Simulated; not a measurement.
# F6Br2, a composed functional: a self-consistent calculation at fixed positions

Program: an electronic-structure code (development build), plane waves with its own PAW datasets. The cell is strained, with displaced atoms. It was generated, and needn't be a real material.

## Input

Lengths are in Å, energies in eV and positions fractional. Keys for the starting density, mixing and convergence are left out.

```yaml
crystal:
  lattice:
    - [2.660301, 3.723446, 0.019874]
    - [2.591441, -3.673345, -0.058832]
    - [0.048553, -0.071368, -6.472819]
  atoms:
    - { symbol: F, position: [0.128475, 0.856631, 0.05373] }
    - { symbol: F, position: [0.846376, 0.093662, 0.520841] }
    - { symbol: F, position: [0.565574, 0.427376, 0.779605] }
    - { symbol: F, position: [0.455551, 0.563146, 0.287625] }
    - { symbol: F, position: [0.280349, 0.78188, 0.687074] }
    - { symbol: F, position: [0.788263, 0.259139, 0.192182] }
    - { symbol: Br, position: [0.352702, 0.631435, 0.97595] }
    - { symbol: Br, position: [0.669498, 0.34403, 0.442589] }
kpoints:
  mp_grid: { grid: [3, 3, 2], shift: [0, 0, 0] }
magnetization:
  spin_polarized: false
scf:
  occupations: { method: gaussian, width: 0.0724 }
hamiltonian:
  pseudopotentials: { kind: paw }
  xc:
    exchange: pbe
    correlation: pbe
    exx: { coeff: 0.1, omega: 0.111 }
basis:
  ecutwfc: 420
```

## Result

The hybrid ran on the mesh above. Its free energy and density were then corrected to a 4×4×3 mesh, by adding the change that a PBE run showed between the two meshes.

- Free energy: -10406.0554 eV per cell, -1300.7569 eV per atom (its zero depends on the PAW datasets)
- Valence electrons: 56
- k-points at the start of the run: 10
- Spin: not polarised

Electrons near each atom are the smooth valence density's integral over a sphere (radii in Å: F 0.96, Br 1.40). The spheres may overlap, only waves up to 11 Å⁻¹ are summed, and the values aren't ionic charges.

| Atom | Electrons |
|---|---|
| F 1 | 6.71 |
| F 2 | 6.80 |
| F 3 | 6.66 |
| F 4 | 6.74 |
| F 5 | 6.58 |
| F 6 | 6.69 |
| Br 7 | 6.42 |
| Br 8 | 7.27 |

Long-wave Fourier components of the smooth valence density, as its integral over the cell times exp(-iG·r), in electrons:

| h k l | d, Å | Re | Im |
|---|---|---|---|
| 0 0 1 | 6.471 | -0.57 | -2.30 |
| 1 0 0 | 4.320 | -8.01 | 1.61 |
| 0 1 0 | 4.243 | -6.36 | 0.61 |
| 1 -1 0 | 3.697 | -6.14 | 0.53 |
| 1 0 -1 | 3.594 | -4.86 | -6.17 |
| 1 0 1 | 3.593 | 7.43 | -11.8 |
| 0 1 1 | 3.589 | -7.58 | 8.39 |
| 0 1 -1 | 3.509 | 3.21 | 5.86 |
| 1 -1 -1 | 3.241 | -5.01 | -6.61 |
| 0 0 2 | 3.236 | -3.62 | -5.24 |
| 1 -1 1 | 3.180 | 4.51 | -6.76 |
| 1 1 0 | 2.625 | 32.1 | -1.40 |
| 0 1 2 | 2.604 | 14.6 | -7.16 |
| 1 0 -2 | 2.590 | 14.0 | 7.89 |

This state isn't known to be the ground state.
